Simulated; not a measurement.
# In2Yb2, PBE: a self-consistent calculation at fixed positions

Program: an electronic-structure code (development build), plane waves with its own PAW datasets. The cell matches entry 1538935 of the Crystallography Open Database, at 1.012 times its volume per atom.

## Input

Lengths are in Å, energies in eV and positions fractional. Keys for the starting density, mixing and convergence are left out.

```yaml
crystal:
  lattice:
    - [3.84323127, 3.84323127, 0.0]
    - [3.84323127, -3.84323127, 0.0]
    - [0.0, 0.0, 3.84323127]
  atoms:
    - { symbol: In, position: [0.0, 0.0, 0.0] }
    - { symbol: In, position: [0.5, 0.5, 0.0] }
    - { symbol: Yb, position: [0.0, 0.5, 0.5] }
    - { symbol: Yb, position: [0.5, 0.0, 0.5] }
kpoints:
  mp_grid: { grid: [4, 4, 5], shift: [0.5, 0.5, 0.5] }
magnetization:
  spin_polarized: true
scf:
  occupations: { method: gaussian, width: 0.0158 }
hamiltonian:
  pseudopotentials: { kind: paw }
  xc: pbe
basis:
  ecutwfc: 420
```

## Result

- Free energy: -38787.6699 eV per cell, -9696.9175 eV per atom (its zero depends on the PAW datasets)
- Energy extrapolated to zero smearing: -38787.6693 eV per cell
- Valence electrons: 74
- k-points at the start of the run: 9
- Spin: collinear
- Total spin moment of the cell: about 0.1 μB

Electrons near each atom are the smooth valence density's integral over a sphere (radii in Å: In 1.40, Yb 1.40). The spheres may overlap, only waves up to 11 Å⁻¹ are summed, and the values aren't ionic charges. The spin moments are the program's own, from other spheres that don't overlap.

| Atom | Electrons | Spin moment, μB |
|---|---|---|
| In 1 | 11.46 | 0.01 |
| In 2 | 11.46 | 0.01 |
| Yb 3 | 22.00 | 0.01 |
| Yb 4 | 22.00 | 0.01 |

Long-wave Fourier components of the smooth valence density, as its integral over the cell times exp(-iG·r), in electrons:

| h k l | d, Å | Re | Im |
|---|---|---|---|
| 0 0 1 | 3.843 | -18.9 | 0.00 |
| 1 1 0 | 3.843 | -18.9 | 0.00 |
| 1 -1 0 | 3.843 | -18.9 | 0.00 |
| 0 2 0 | 2.718 | 44.6 | 0.00 |
| 1 1 1 | 2.718 | 44.6 | 0.00 |
| 1 1 -1 | 2.718 | 44.6 | 0.00 |
| 1 -1 1 | 2.718 | 44.6 | 0.00 |
| 1 -1 -1 | 2.718 | 44.6 | 0.00 |
| 2 0 0 | 2.718 | 44.6 | 0.00 |
| 0 2 1 | 2.219 | -15.8 | 0.00 |
| 0 2 -1 | 2.219 | -15.8 | 0.00 |
| 2 0 1 | 2.219 | -15.8 | 0.00 |
| 2 0 -1 | 2.219 | -15.8 | 0.00 |
| 0 0 2 | 1.922 | 31.8 | 0.00 |

This state isn't known to be the ground state.
